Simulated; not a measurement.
# Sr2Si2Cu2, a composed functional: a self-consistent calculation at fixed positions

Program: an electronic-structure code (development build), plane waves with its own PAW datasets. The cell is a known structure type with other elements put in, at an estimated volume. It was generated, and needn't be a real material.

## Input

Lengths are in Å, energies in eV and positions fractional. Keys for the starting density, mixing and convergence are left out.

```yaml
crystal:
  lattice:
    - [4.285416, 0.0, 0.0]
    - [-2.142708, 3.71128, 0.0]
    - [0.0, 0.0, 7.842956]
  atoms:
    - { symbol: Sr, position: [0.0, 0.0, 0.0], spin: 0.0 }
    - { symbol: Sr, position: [0.0, 0.0, 0.5], spin: 0.0 }
    - { symbol: Si, position: [0.3333, 0.6667, 0.75], spin: 0.0 }
    - { symbol: Si, position: [0.6666, 0.3333, 0.25], spin: 0.0 }
    - { symbol: Cu, position: [0.3333, 0.6667, 0.25], spin: 1.0 }
    - { symbol: Cu, position: [0.6666, 0.3333, 0.75], spin: -1.0 }
kpoints:
  mp_grid: { grid: [3, 3, 1], shift: [0, 0, 0] }
magnetization:
  spin_polarized: true
scf:
  occupations: { method: fermi_dirac }
hamiltonian:
  pseudopotentials: { kind: paw }
  xc:
    exchange: hjs_pbesol
    correlation: pbesol
    exx: { coeff: 0.318, omega: 0.235 }
basis:
  ecutwfc: 420
```

## Result

The hybrid ran on the mesh above. Its free energy and density were then corrected to a 5×5×3 mesh, by adding the change that a PBEsol run showed between the two meshes.

- Free energy: -21486.0271 eV per cell, -3581.0045 eV per atom (its zero depends on the PAW datasets)
- Valence electrons: 66
- k-points at the start of the run: 5
- Spin: collinear
- Total spin moment of the cell: about -0.9 μB

Electrons near each atom are the smooth valence density's integral over a sphere (radii in Å: Sr 1.40, Si 1.40, Cu 1.40). The spheres may overlap, only waves up to 11 Å⁻¹ are summed, and the values aren't ionic charges. The spin moments are the program's own, from other spheres that don't overlap.

| Atom | Electrons | Spin moment, μB |
|---|---|---|
| Sr 1 | 8.15 | -0.05 |
| Sr 2 | 8.15 | -0.05 |
| Si 3 | 3.29 | -0.14 |
| Si 4 | 3.29 | -0.14 |
| Cu 5 | 18.62 | -0.03 |
| Cu 6 | 18.62 | -0.03 |

Long-wave Fourier components of the smooth valence density, as its integral over the cell times exp(-iG·r), in electrons:

| h k l | d, Å | Re | Im |
|---|---|---|---|
| 0 0 2 | 3.921 | -24.2 | 0.00 |
| 0 1 0 | 3.711 | -6.09 | 0.00 |
| 1 0 0 | 3.711 | -6.10 | -0.01 |
| 1 -1 0 | 3.711 | -6.10 | -0.01 |
| 0 1 1 | 3.355 | 24.0 | 0.00 |
| 0 1 -1 | 3.355 | -24.0 | 0.00 |
| 1 0 1 | 3.355 | -24.0 | -0.01 |
| 1 0 -1 | 3.355 | 24.0 | 0.01 |
| 1 -1 1 | 3.355 | 24.0 | 0.01 |
| 1 -1 -1 | 3.355 | -24.0 | -0.01 |
| 0 1 2 | 2.696 | 22.6 | 0.00 |
| 0 1 -2 | 2.696 | 22.6 | 0.00 |
| 1 0 2 | 2.696 | 22.7 | 0.00 |
| 1 0 -2 | 2.696 | 22.7 | 0.00 |

This state isn't known to be the ground state.
